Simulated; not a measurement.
# S4Tl2Nb2, r2SCAN: a self-consistent calculation at fixed positions

Program: an electronic-structure code (development build), plane waves with its own PAW datasets. The cell is a known structure type with other elements put in, at an estimated volume. It was generated, and needn't be a real material.

## Input

Lengths are in Å, energies in eV and positions fractional. Keys for the starting density, mixing and convergence are left out.

```yaml
crystal:
  lattice:
    - [3.669237, 0.0, 0.0]
    - [-1.834619, 3.177655, 0.0]
    - [0.0, 0.0, 14.255418]
  atoms:
    - { symbol: S, position: [0.3333, 0.6667, 0.595] }
    - { symbol: S, position: [0.6666, 0.3333, 0.095] }
    - { symbol: S, position: [0.3333, 0.6667, 0.905] }
    - { symbol: S, position: [0.6667, 0.3334, 0.405] }
    - { symbol: Tl, position: [0.3333, 0.6667, 0.25] }
    - { symbol: Tl, position: [0.6666, 0.3333, 0.75] }
    - { symbol: Nb, position: [0.0, 0.0, 0.0] }
    - { symbol: Nb, position: [0.0, 0.0, 0.5] }
kpoints:
  mp_grid: { grid: [6, 6, 2], shift: [0.0, 0.0, 0.0] }
magnetization:
  spin_polarized: false
scf:
  occupations: { method: fermi_dirac }
  lower_state_search: "off"
hamiltonian:
  pseudopotentials: { kind: paw }
  xc: r2scan
basis:
  ecutwfc: 500
```

## Result

- Free energy: -35674.0467 eV per cell, -4459.2558 eV per atom (its zero depends on the PAW datasets)
- Energy extrapolated to zero smearing: -35673.9735 eV per cell
- Valence electrons: 76
- k-points at the start of the run: 40
- Spin: not polarised

Electrons near each atom are the smooth valence density's integral over a sphere (radii in Å: S 1.32, Tl 1.40, Nb 1.40). The spheres may overlap, only waves up to 11 Å⁻¹ are summed, and the values aren't ionic charges.

| Atom | Electrons |
|---|---|
| S 1 | 5.52 |
| S 2 | 5.52 |
| S 3 | 5.52 |
| S 4 | 5.52 |
| Tl 5 | 11.21 |
| Tl 6 | 11.21 |
| Nb 7 | 11.33 |
| Nb 8 | 11.33 |

Long-wave Fourier components of the smooth valence density, as the integral over the cell of the density times exp(-iG·r), in electrons:

| h k l | d, Å | Re | Im |
|---|---|---|---|
| 0 0 2 | 7.128 | 7.62 | 0.00 |
| 0 0 4 | 3.564 | 22.1 | 0.00 |
| 0 1 0 | 3.178 | 1.19 | 0.00 |
| 1 -1 0 | 3.178 | 1.19 | 0.00 |
| 1 0 0 | 3.178 | 1.19 | 0.00 |
| 0 1 1 | 3.102 | 6.95 | 0.00 |
| 0 1 -1 | 3.102 | -6.95 | 0.00 |
| 1 -1 1 | 3.102 | 6.95 | 0.00 |
| 1 -1 -1 | 3.102 | -6.95 | 0.00 |
| 1 0 1 | 3.102 | -6.95 | 0.00 |
| 1 0 -1 | 3.102 | 6.95 | 0.00 |
| 0 1 2 | 2.902 | 17.9 | 0.00 |
| 0 1 -2 | 2.902 | 17.9 | 0.00 |
| 1 -1 2 | 2.902 | 17.9 | 0.00 |

This state isn't known to be the ground state.
